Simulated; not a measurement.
# Pt2Zn4, a composed functional: a self-consistent calculation at fixed positions

Program: an electronic-structure code (development build), plane waves with its own PAW datasets. The cell is a known structure type with other elements put in, then strained and with its atoms displaced. It was generated, and needn't be a real material.

## Input

Lengths are in Å, energies in eV and positions fractional. Keys for the starting density, mixing and convergence are left out.

```yaml
crystal:
  lattice:
    - [-2.780953, 2.914234, 2.266602]
    - [2.881204, -2.922733, 2.39359]
    - [2.68637, 2.828149, -2.276526]
  atoms:
    - { symbol: Pt, position: [0.2436, 0.256445, 0.991137] }
    - { symbol: Pt, position: [0.707356, 0.74847, 0.033126] }
    - { symbol: Zn, position: [0.648142, 0.191393, 0.86845] }
    - { symbol: Zn, position: [0.10144, 0.275544, 0.402022] }
    - { symbol: Zn, position: [0.303121, 0.859066, 0.181331] }
    - { symbol: Zn, position: [0.83757, 0.670758, 0.521762] }
kpoints:
  mp_grid: { grid: [5, 5, 5], shift: [0.0, 0.5, 0.5] }
magnetization:
  spin_polarized: false
scf:
  occupations: { method: fermi_dirac, width: 0.01 }
  lower_state_search: "off"
hamiltonian:
  pseudopotentials: { kind: paw }
  xc: { exchange: r2scan, correlation: pbesol }
basis:
  ecutwfc: 500
```

## Result

- Free energy: -38417.3726 eV per cell, -6402.8954 eV per atom (its zero depends on the PAW datasets)
- Energy extrapolated to zero smearing: -38417.3723 eV per cell
- Valence electrons: 84
- k-points at the start of the run: 63
- Spin: not polarised

Electrons near each atom are the smooth valence density's integral over a sphere (radii in Å: Pt 1.40, Zn 1.40). The spheres may overlap, only waves up to 11 Å⁻¹ are summed, and the values aren't ionic charges.

| Atom | Electrons |
|---|---|
| Pt 1 | 18.43 |
| Pt 2 | 18.41 |
| Zn 3 | 12.14 |
| Zn 4 | 12.87 |
| Zn 5 | 11.95 |
| Zn 6 | 11.94 |

Long-wave Fourier components of the smooth valence density, as its integral over the cell times exp(-iG·r), in electrons:

| h k l | d, Å | Re | Im |
|---|---|---|---|
| 1 -1 0 | 4.062 | 17.5 | -1.17 |
| 0 0 1 | 3.929 | 19.6 | -7.93 |
| 0 1 0 | 3.647 | 2.74 | -2.47 |
| 0 1 -1 | 3.621 | -0.10 | -1.08 |
| 1 0 0 | 3.612 | 0.91 | 0.63 |
| 1 0 -1 | 3.498 | -4.11 | 1.58 |
| 1 -1 1 | 2.870 | 9.29 | -0.15 |
| 1 -1 -1 | 2.781 | -0.55 | 3.70 |
| 1 1 -1 | 2.329 | 13.1 | 0.52 |
| 1 -2 1 | 2.282 | 18.2 | 2.97 |
| 1 -2 0 | 2.265 | -19.5 | -1.20 |
| 2 -1 0 | 2.240 | 15.7 | 4.66 |
| 1 0 1 | 2.230 | -24.9 | -5.19 |
| 0 1 1 | 2.216 | 14.2 | -4.73 |

This state isn't known to be the ground state.
